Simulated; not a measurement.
# O2SNd2, PBE +U with spin-orbit coupling: a self-consistent calculation at fixed positions

Program: an electronic-structure code (development build), plane waves with its own PAW datasets. The cell matches entry 4124662 of the Crystallography Open Database, at 1.018 times its volume per atom.

## Input

Lengths are in Å, energies in eV and positions fractional. Keys for the starting density, mixing and convergence are left out.

```yaml
crystal:
  lattice:
    - [3.96897552, 0.0, 0.0]
    - [-1.98448776, 3.4372374, 0.0]
    - [0.0, 0.0, 6.82953466]
  atoms:
    - { symbol: O, position: [0.3333, 0.6667, 0.64] }
    - { symbol: O, position: [0.6667, 0.3333, 0.36] }
    - { symbol: S, position: [0.0, 0.0, 0.0] }
    - { symbol: Nd, position: [0.3333, 0.6667, 0.29], spin: 3, spin_axis: [1.0, 1.0e-05, 0.0] }
    - { symbol: Nd, position: [0.6667, 0.3333, 0.71], spin: 3, spin_axis: [-0.50002, 0.86602, 0.0] }
kpoints:
  mp_grid: { grid: [5, 5, 3], shift: [0.0, 0.0, 0.0] }
magnetization:
  noncollinear: true
  spin_orbit: true
scf:
  occupations: { method: cold, width: 0.0344 }
hamiltonian:
  pseudopotentials: { kind: paw_fr }
  xc: pbe
  hubbard:
    projectors: atomic
    sites: [{ species: Nd, l: f, u: 4.61, j: 0.8 }]
basis:
  ecutwfc: 420
```

## Result

- Free energy: -16725.4230 eV per cell, -3345.0846 eV per atom (its zero depends on the PAW datasets)
- Energy extrapolated to zero smearing: -16725.4230 eV per cell
- Valence electrons: 46
- k-points at the start of the run: 75
- Spin: spinor wavefunctions
- Total spin moment of the cell: about (0.1, 0.1, 0.0) μB

Electrons near each atom are the smooth valence density's integral over a sphere (radii in Å: O 0.95, S 1.32, Nd 1.40). The spheres may overlap, only waves up to 11 Å⁻¹ are summed, and the values aren't ionic charges. The spin moments are the program's own, under a smooth weight round each atom that overlaps its neighbours', so an atom can show some of a neighbour's spin and they needn't add up to the total.

| Atom | Electrons | Spin moment (x, y, z), μB |
|---|---|---|
| O 1 | 5.71 | 0.00, 0.01, 0.00 |
| O 2 | 5.71 | 0.01, 0.00, 0.00 |
| S 3 | 5.38 | 0.00, 0.00, 0.00 |
| Nd 4 | 11.51 | 0.31, -0.12, -0.25 |
| Nd 5 | 11.51 | -0.26, 0.21, 0.25 |

Eigenvalues of the Hubbard occupation matrices (spin and orbital together):

- Nd 4 4f: 0.01 0.01 0.01 0.01 0.01 0.01 0.02 0.02 0.02 0.03 0.04 1.00 1.00 1.00
- Nd 5 4f: 0.01 0.01 0.01 0.01 0.01 0.01 0.02 0.02 0.02 0.03 0.04 1.00 1.00 1.00

Long-wave Fourier components of the smooth valence density, as its integral over the cell times exp(-iG·r), in electrons:

| h k l | d, Å | Re | Im |
|---|---|---|---|
| 0 0 1 | 6.830 | -7.82 | 0.00 |
| 0 1 0 | 3.437 | -9.30 | 0.00 |
| 1 0 0 | 3.437 | -9.30 | 0.00 |
| 1 -1 0 | 3.437 | -9.31 | 0.00 |
| 0 0 2 | 3.415 | -11.8 | 0.00 |
| 0 1 1 | 3.070 | 12.6 | 0.00 |
| 0 1 -1 | 3.070 | 2.43 | 0.00 |
| 1 0 1 | 3.070 | 2.43 | 0.00 |
| 1 0 -1 | 3.070 | 12.6 | 0.00 |
| 1 -1 1 | 3.070 | 12.6 | 0.00 |
| 1 -1 -1 | 3.070 | 2.44 | 0.00 |
| 0 1 2 | 2.422 | 8.99 | 0.00 |
| 0 1 -2 | 2.422 | 3.99 | 0.00 |
| 1 0 2 | 2.422 | 3.99 | 0.00 |

This state isn't known to be the ground state. An open f shell has many self-consistent states, and a run often ends in a higher one.
